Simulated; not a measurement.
# InNaK2F6, PBE: a self-consistent calculation at fixed positions

Program: an electronic-structure code (development build), plane waves with its own PAW datasets. The cell is a known structure type with other elements put in, at an estimated volume. It was generated, and needn't be a real material.

## Input

Lengths are in Å, energies in eV and positions fractional. Keys for the starting density, mixing and convergence are left out.

```yaml
crystal:
  lattice:
    - [0.0, 6.140249, 0.0]
    - [6.140249, 0.0, 0.0]
    - [3.070125, 3.070125, -4.351357]
  atoms:
    - { symbol: In, position: [0.0, 0.0, 0.0] }
    - { symbol: Na, position: [0.5, 0.5, 0.0] }
    - { symbol: K, position: [0.75, 0.25, 0.5] }
    - { symbol: K, position: [0.25, 0.75, 0.5] }
    - { symbol: F, position: [0.261, 0.807, 0.0] }
    - { symbol: F, position: [0.807, 0.739, 0.0] }
    - { symbol: F, position: [0.739, 0.193, 0.0] }
    - { symbol: F, position: [0.193, 0.261, 0.0] }
    - { symbol: F, position: [0.214, 0.214, 0.572] }
    - { symbol: F, position: [0.786, 0.786, 0.428] }
kpoints:
  mp_grid: { grid: [4, 4, 4], shift: [0.0, 0.0, 0.0] }
magnetization:
  spin_polarized: false
scf:
  occupations: { method: fermi_dirac }
  lower_state_search: "off"
hamiltonian:
  pseudopotentials: { kind: paw }
  xc: pbe
basis:
  ecutwfc: 420
```

## Result

- Free energy: -15019.1223 eV per cell, -1501.9122 eV per atom (its zero depends on the PAW datasets)
- Energy extrapolated to zero smearing: -15019.1223 eV per cell
- Valence electrons: 82
- k-points at the start of the run: 14
- Spin: not polarised

Electrons near each atom are the smooth valence density's integral over a sphere (radii in Å: In 1.40, Na 1.40, K 1.40, F 0.96). The spheres may overlap, only waves up to 11 Å⁻¹ are summed, and the values aren't ionic charges.

| Atom | Electrons |
|---|---|
| In 1 | 12.66 |
| Na 2 | 8.26 |
| K 3 | 7.79 |
| K 4 | 7.79 |
| F 5 | 6.74 |
| F 6 | 6.74 |
| F 7 | 6.74 |
| F 8 | 6.74 |
| F 9 | 6.79 |
| F 10 | 6.79 |

Long-wave Fourier components of the smooth valence density, as its integral over the cell times exp(-iG·r), in electrons:

| h k l | d, Å | Re | Im |
|---|---|---|---|
| 1 0 1 | 5.017 | 9.01 | 0.00 |
| 0 1 0 | 5.017 | 9.01 | 0.00 |
| 0 1 1 | 5.017 | 9.01 | 0.00 |
| 1 0 0 | 5.017 | 9.01 | 0.00 |
| 0 0 1 | 4.351 | 18.1 | 0.00 |
| 1 1 1 | 4.342 | 16.1 | 0.00 |
| 1 -1 0 | 4.342 | 16.1 | 0.00 |
| 1 1 0 | 3.074 | 14.0 | 0.00 |
| 1 1 2 | 3.074 | 14.0 | 0.00 |
| 1 -1 1 | 3.074 | 14.0 | 0.00 |
| 1 -1 -1 | 3.074 | 14.0 | 0.00 |
| 0 2 1 | 3.070 | 16.3 | 0.00 |
| 2 0 1 | 3.070 | 16.3 | 0.00 |
| 1 0 2 | 2.623 | -3.13 | 0.00 |

This state isn't known to be the ground state.
